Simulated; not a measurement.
# Si2La2Ru2, a composed functional: a self-consistent calculation at fixed positions

Program: an electronic-structure code (development build), plane waves with its own PAW datasets. The cell is strained, with displaced atoms. It was generated, and needn't be a real material.

## Input

Lengths are in Å, energies in eV and positions fractional. Keys for the starting density, mixing and convergence are left out.

```yaml
crystal:
  lattice:
    - [4.036655, 0.002464, 0.025062]
    - [0.002464, 4.030627, -0.040299]
    - [0.042125, -0.067736, 6.835524]
  atoms:
    - { symbol: Si, position: [0.239989, 0.275412, 0.178692] }
    - { symbol: Si, position: [0.768096, 0.764016, 0.83393] }
    - { symbol: La, position: [0.275905, 0.225442, 0.689597] }
    - { symbol: La, position: [0.734402, 0.769325, 0.326337] }
    - { symbol: Ru, position: [0.75303, 0.249183, 0.998103] }
    - { symbol: Ru, position: [0.28064, 0.72799, 0.004715] }
kpoints:
  mp_grid: { grid: [5, 5, 3], shift: [0.5, 0.0, 0.5] }
magnetization:
  spin_polarized: false
scf:
  occupations: { method: fermi_dirac, width: 0.0183 }
  lower_state_search: "off"
hamiltonian:
  pseudopotentials: { kind: paw }
  xc: { exchange: { pbe: 0.23, rpw86: 0.77 }, correlation: lda }
basis:
  ecutwfc: 420
```

## Result

- Free energy: -25957.7563 eV per cell, -4326.2927 eV per atom (its zero depends on the PAW datasets)
- Energy extrapolated to zero smearing: -25957.7547 eV per cell
- Valence electrons: 62
- k-points at the start of the run: 38
- Spin: not polarised

Electrons near each atom are the smooth valence density's integral over a sphere (radii in Å: Si 1.40, La 1.40, Ru 1.40). The spheres may overlap, only waves up to 11 Å⁻¹ are summed, and the values aren't ionic charges.

| Atom | Electrons |
|---|---|
| Si 1 | 4.25 |
| Si 2 | 4.35 |
| La 3 | 8.49 |
| La 4 | 8.45 |
| Ru 5 | 15.85 |
| Ru 6 | 15.87 |

Long-wave Fourier components of the smooth valence density, as its integral over the cell times exp(-iG·r), in electrons:

| h k l | d, Å | Re | Im |
|---|---|---|---|
| 0 0 1 | 6.834 | 24.6 | 0.00 |
| 1 0 0 | 4.036 | -3.29 | 0.25 |
| 0 1 0 | 4.030 | -0.07 | -0.07 |
| 0 1 -1 | 3.502 | -8.84 | -1.07 |
| 1 0 1 | 3.494 | 4.56 | -0.34 |
| 1 0 -1 | 3.457 | -6.98 | 0.03 |
| 0 1 1 | 3.442 | 4.58 | 0.15 |
| 0 0 2 | 3.417 | 13.2 | 0.42 |
| 1 1 0 | 2.854 | 9.12 | -0.17 |
| 1 -1 0 | 2.850 | -8.89 | 3.16 |
| 1 -1 1 | 2.652 | -16.9 | 3.36 |
| 1 1 -1 | 2.639 | 19.2 | -0.26 |
| 0 1 -2 | 2.632 | 3.45 | 0.24 |
| 1 1 1 | 2.628 | 19.0 | -0.77 |

This state isn't known to be the ground state.
